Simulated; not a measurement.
# Y2Br2P8, a composed functional: a self-consistent calculation at fixed positions

Program: an electronic-structure code (development build), plane waves with its own PAW datasets. The cell is a known structure type with other elements put in, at an estimated volume. It was generated, and needn't be a real material.

## Input

Lengths are in Å, energies in eV and positions fractional. Keys for the starting density, mixing and convergence are left out.

```yaml
crystal:
  lattice:
    - [0.0, 6.960265, 0.0]
    - [5.646436, 0.0, 0.0]
    - [2.823218, 3.480132, -6.283205]
  atoms:
    - { symbol: "Y", position: [0.21714, 0.21714, 0.56572] }
    - { symbol: "Y", position: [0.78286, 0.78286, 0.43428] }
    - { symbol: Br, position: [0.5, 0.0, 0.0] }
    - { symbol: Br, position: [0.0, 0.5, 0.0] }
    - { symbol: P, position: [0.34482, 0.84482, 0.31036] }
    - { symbol: P, position: [0.65518, 0.15518, 0.68964] }
    - { symbol: P, position: [0.30439, 0.611, 0.778] }
    - { symbol: P, position: [0.91761, 0.611, 0.778] }
    - { symbol: P, position: [0.69561, 0.389, 0.222] }
    - { symbol: P, position: [0.08239, 0.389, 0.222] }
    - { symbol: P, position: [0.7777, 0.0, 0.0] }
    - { symbol: P, position: [0.2223, 0.0, 0.0] }
kpoints:
  mp_grid: { grid: [3, 4, 3], shift: [0.0, 0.0, 0.5] }
magnetization:
  spin_polarized: false
scf:
  occupations: { method: fermi_dirac, width: 0.067 }
  lower_state_search: "off"
hamiltonian:
  pseudopotentials: { kind: paw }
  xc: { exchange: r2scan, correlation: pbe }
basis:
  ecutwfc: 500
```

## Result

- Free energy: -19354.4307 eV per cell, -1612.8692 eV per atom (its zero depends on the PAW datasets)
- Energy extrapolated to zero smearing: -19354.3815 eV per cell
- Valence electrons: 76
- k-points at the start of the run: 14
- Spin: not polarised

Electrons near each atom are the smooth valence density's integral over a sphere (radii in Å: Y 1.40, Br 1.40, P 1.39). The spheres may overlap, only waves up to 11 Å⁻¹ are summed, and the values aren't ionic charges.

| Atom | Electrons |
|---|---|
| Y 1 | 8.60 |
| Y 2 | 8.60 |
| Br 3 | 8.01 |
| Br 4 | 8.11 |
| P 5 | 4.89 |
| P 6 | 4.89 |
| P 7 | 4.92 |
| P 8 | 4.92 |
| P 9 | 4.92 |
| P 10 | 4.92 |
| P 11 | 4.96 |
| P 12 | 4.96 |

Long-wave Fourier components of the smooth valence density, as its integral over the cell times exp(-iG·r), in electrons:

| h k l | d, Å | Re | Im |
|---|---|---|---|
| 0 0 1 | 6.283 | 2.77 | 0.00 |
| 1 0 0 | 6.089 | 4.66 | 0.00 |
| 1 0 1 | 6.089 | 4.66 | 0.00 |
| 0 1 0 | 5.150 | 3.44 | 0.00 |
| 0 1 1 | 5.150 | 3.45 | 0.00 |
| 1 1 1 | 4.385 | -3.82 | 0.00 |
| 1 -1 0 | 4.385 | -3.82 | 0.00 |
| 1 1 2 | 3.596 | -16.2 | 0.00 |
| 1 1 0 | 3.596 | -16.2 | 0.00 |
| 1 -1 1 | 3.596 | -16.2 | 0.00 |
| 1 -1 -1 | 3.596 | -16.2 | 0.00 |
| 1 0 2 | 3.589 | -3.11 | 0.00 |
| 1 0 -1 | 3.589 | -3.11 | 0.00 |
| 2 0 1 | 3.480 | 12.0 | 0.00 |

This state isn't known to be the ground state.
